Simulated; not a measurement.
# Ag2Se4In2, PBE with spin-orbit coupling: a self-consistent calculation at fixed positions

Program: an electronic-structure code (development build), plane waves with its own PAW datasets. The cell is strained, with displaced atoms. It was generated, and needn't be a real material.

## Input

Lengths are in Å, energies in eV and positions fractional. Keys for the starting density, mixing and convergence are left out.

```yaml
crystal:
  lattice:
    - [-0.09648, 5.895441, -0.039574]
    - [6.205307, -0.09648, -0.109759]
    - [3.159715, 2.937447, -6.172778]
  atoms:
    - { symbol: Ag, position: [0.00678, 0.053847, 0.961413] }
    - { symbol: Ag, position: [0.769913, 0.316345, 0.500173] }
    - { symbol: Se, position: [0.333091, 0.343724, 0.774569] }
    - { symbol: Se, position: [0.552407, 0.131484, 0.29802] }
    - { symbol: Se, position: [0.91242, 0.893823, 0.727251] }
    - { symbol: Se, position: [0.142714, 0.640888, 0.208118] }
    - { symbol: In, position: [0.531468, 0.509703, 0.991694] }
    - { symbol: In, position: [0.289613, 0.798909, 0.493846] }
kpoints:
  mp_grid: { grid: [4, 4, 3], shift: [0.0, 0.5, 0.5] }
magnetization:
  noncollinear: true
  spin_orbit: true
scf:
  occupations: { method: fermi_dirac }
hamiltonian:
  pseudopotentials: { kind: paw_fr }
  xc: pbe
basis:
  ecutwfc: 420
```

## Result

- Free energy: -48261.3827 eV per cell, -6032.6728 eV per atom (its zero depends on the PAW datasets)
- Energy extrapolated to zero smearing: -48261.3810 eV per cell
- Valence electrons: 128
- k-points at the start of the run: 24
- Spin: spinor wavefunctions, with every site's spin moment under 0.01 μB

Electrons near each atom are the smooth valence density's integral over a sphere (radii in Å: Ag 1.40, Se 1.40, In 1.40). The spheres may overlap, only waves up to 11 Å⁻¹ are summed, and the values aren't ionic charges.

| Atom | Electrons |
|---|---|
| Ag 1 | 18.35 |
| Ag 2 | 18.03 |
| Se 3 | 15.38 |
| Se 4 | 15.52 |
| Se 5 | 15.09 |
| Se 6 | 15.03 |
| In 7 | 11.44 |
| In 8 | 11.86 |

Long-wave Fourier components of the smooth valence density, as the integral over the cell of the density times exp(-iG·r), in electrons:

| h k l | d, Å | Re | Im |
|---|---|---|---|
| 0 0 1 | 6.095 | -0.91 | 5.02 |
| 0 1 1 | 5.607 | 5.44 | 9.06 |
| 0 1 0 | 5.449 | 5.35 | -12.3 |
| 1 0 1 | 5.334 | 7.75 | 0.69 |
| 1 0 0 | 5.277 | 6.07 | -3.75 |
| 1 -1 0 | 4.342 | 1.29 | -8.55 |
| 1 1 1 | 4.204 | 3.85 | 9.44 |
| 1 -1 -1 | 3.561 | 49.3 | -40.0 |
| 1 1 2 | 3.517 | 44.2 | -57.9 |
| 1 -1 1 | 3.512 | 37.7 | 58.5 |
| 0 1 2 | 3.455 | 13.4 | 2.46 |
| 1 1 0 | 3.407 | 36.1 | 25.2 |
| 1 0 2 | 3.367 | 1.34 | 6.06 |
| 0 1 -1 | 3.345 | -3.50 | -1.53 |

This state isn't known to be the ground state.
